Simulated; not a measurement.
# Ti9Sn4WAs2, revPBE: a self-consistent calculation at fixed positions

Program: an electronic-structure code (development build), plane waves with its own PAW datasets. The cell is a crystal's, with a point defect. It was generated, and needn't be a real material.

## Input

Lengths are in Å, energies in eV and positions fractional. Keys for the starting density, mixing and convergence are left out.

```yaml
crystal:
  lattice:
    - [-0.011119, 0.013934, 5.212678]
    - [5.188672, -5.208463, 2.581247]
    - [5.172159, 5.180831, -2.60352]
  atoms:
    - { symbol: Ti, position: [0.742697, 0.498044, 0.497431] }
    - { symbol: Ti, position: [0.263389, 0.521985, 0.512252] }
    - { symbol: Sn, position: [0.676192, 0.507715, 0.812361] }
    - { symbol: Sn, position: [0.171316, 0.17063, 0.517399] }
    - { symbol: Sn, position: [0.349101, 0.483319, 0.161875] }
    - { symbol: Sn, position: [0.799407, 0.805076, 0.484] }
    - { symbol: Ti, position: [0.221845, 0.855497, 0.287255] }
    - { symbol: Ti, position: [0.041142, 0.712057, 0.850363] }
    - { symbol: Ti, position: [0.796532, 0.144845, 0.698942] }
    - { symbol: W, position: [0.929007, 0.297591, 0.146279] }
    - { symbol: Ti, position: [0.29727, 0.284374, 0.858362] }
    - { symbol: Ti, position: [0.429172, 0.853648, 0.722281] }
    - { symbol: Ti, position: [0.734183, 0.66879, 0.150941] }
    - { symbol: Ti, position: [0.578469, 0.142224, 0.30016] }
    - { symbol: As, position: [0.253522, 0.010793, 0.995669] }
    - { symbol: As, position: [0.74321, 0.013872, 0.992148] }
kpoints:
  mp_grid: { grid: [4, 3, 3], shift: [0.0, 0.5, 0.0] }
magnetization:
  spin_polarized: false
scf:
  occupations: { method: fermi_dirac, width: 0.0948 }
  lower_state_search: "off"
hamiltonian:
  pseudopotentials: { kind: paw }
  xc: revpbe
basis:
  ecutwfc: 420
```

## Result

- Free energy: -66765.1370 eV per cell, -4172.8211 eV per atom (its zero depends on the PAW datasets)
- Energy extrapolated to zero smearing: -66764.9026 eV per cell
- Valence electrons: 208
- k-points at the start of the run: 19
- Spin: not polarised

Electrons near each atom are the smooth valence density's integral over a sphere (radii in Å: Ti 1.40, Sn 1.40, W 1.40, As 1.40). The spheres may overlap, only waves up to 11 Å⁻¹ are summed, and the values aren't ionic charges.

| Atom | Electrons |
|---|---|
| Ti 1 | 11.23 |
| Ti 2 | 11.09 |
| Sn 3 | 12.72 |
| Sn 4 | 12.60 |
| Sn 5 | 12.64 |
| Sn 6 | 12.68 |
| Ti 7 | 10.81 |
| Ti 8 | 10.89 |
| Ti 9 | 10.89 |
| W 10 | 12.32 |
| Ti 11 | 11.03 |
| Ti 12 | 10.98 |
| Ti 13 | 10.93 |
| Ti 14 | 10.88 |
| As 15 | 14.42 |
| As 16 | 14.43 |

Long-wave Fourier components of the smooth valence density, as its integral over the cell times exp(-iG·r), in electrons:

| h k l | d, Å | Re | Im |
|---|---|---|---|
| 0 1 0 | 7.361 | 3.91 | -2.98 |
| 0 0 1 | 7.322 | 8.14 | 1.42 |
| 0 1 -1 | 5.202 | 13.1 | -7.08 |
| 0 1 1 | 5.180 | 10.9 | -1.93 |
| 1 0 0 | 4.670 | -2.39 | 4.37 |
| 1 0 -1 | 4.665 | 1.43 | -2.12 |
| 1 1 -1 | 4.650 | -1.10 | 3.02 |
| 1 1 0 | 4.649 | -3.48 | -5.84 |
| 0 2 0 | 3.680 | 9.94 | -9.08 |
| 0 0 2 | 3.661 | 8.39 | -0.76 |
| 1 -1 0 | 3.485 | 8.97 | -4.70 |
| 1 -1 -1 | 3.479 | -6.15 | -4.39 |
| 1 0 1 | 3.470 | -3.85 | -1.57 |
| 1 0 -2 | 3.463 | 8.73 | 0.51 |

This state isn't known to be the ground state.
